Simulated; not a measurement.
# C2PtRb2, PBE: a self-consistent calculation at fixed positions

Program: an electronic-structure code (development build), plane waves with its own PAW datasets. The cell is strained, with displaced atoms. It was generated, and needn't be a real material.

## Input

Lengths are in Å, energies in eV and positions fractional. Keys for the starting density, mixing and convergence are left out.

```yaml
crystal:
  lattice:
    - [5.412791, -0.011915, 0.000656]
    - [-2.716714, 4.706364, 0.010645]
    - [0.000638, 0.01233, 5.198707]
  atoms:
    - { symbol: C, position: [0.001105, 0.998492, 0.381411] }
    - { symbol: C, position: [0.99951, 0.001887, 0.624542] }
    - { symbol: Pt, position: [0.995637, 0.994603, 0.003931] }
    - { symbol: Rb, position: [0.321347, 0.660541, 0.273319] }
    - { symbol: Rb, position: [0.671614, 0.34769, 0.724923] }
kpoints:
  mp_grid: { grid: [4, 4, 4], shift: [0.5, 0.0, 0.5] }
magnetization:
  spin_polarized: false
scf:
  occupations: { method: cold, width: 0.2511 }
  lower_state_search: "off"
hamiltonian:
  pseudopotentials: { kind: paw }
  xc: pbe
basis:
  ecutwfc: 420
```

## Result

- Free energy: -19559.9728 eV per cell, -3911.9946 eV per atom (its zero depends on the PAW datasets)
- Energy extrapolated to zero smearing: -19559.9728 eV per cell
- Valence electrons: 44
- k-points at the start of the run: 32
- Spin: not polarised

Electrons near each atom are the smooth valence density's integral over a sphere (radii in Å: C 1.06, Pt 1.40, Rb 1.40). The spheres may overlap, only waves up to 11 Å⁻¹ are summed, and the values aren't ionic charges.

| Atom | Electrons |
|---|---|
| C 1 | 4.35 |
| C 2 | 4.34 |
| Pt 3 | 17.29 |
| Rb 4 | 7.47 |
| Rb 5 | 7.47 |

Long-wave Fourier components of the smooth valence density, as its integral over the cell times exp(-iG·r), in electrons:

| h k l | d, Å | Re | Im |
|---|---|---|---|
| 0 0 1 | 5.199 | 8.28 | -0.29 |
| 0 1 0 | 4.700 | 14.3 | 0.67 |
| 1 -1 0 | 4.700 | 15.1 | -0.40 |
| 1 0 0 | 4.682 | 15.5 | 0.27 |
| 0 1 1 | 3.495 | 17.5 | 0.01 |
| 1 -1 -1 | 3.490 | 0.61 | -0.17 |
| 1 0 1 | 3.483 | 0.28 | -0.11 |
| 1 -1 1 | 3.483 | 17.6 | 0.18 |
| 0 1 -1 | 3.478 | 0.98 | 0.88 |
| 1 0 -1 | 3.474 | 17.8 | 0.73 |
| 1 -2 0 | 2.717 | 21.0 | 0.13 |
| 1 1 0 | 2.707 | 20.9 | 0.56 |
| 2 -1 0 | 2.706 | 20.9 | 0.69 |
| 0 0 2 | 2.599 | 3.17 | -0.55 |

This state isn't known to be the ground state.
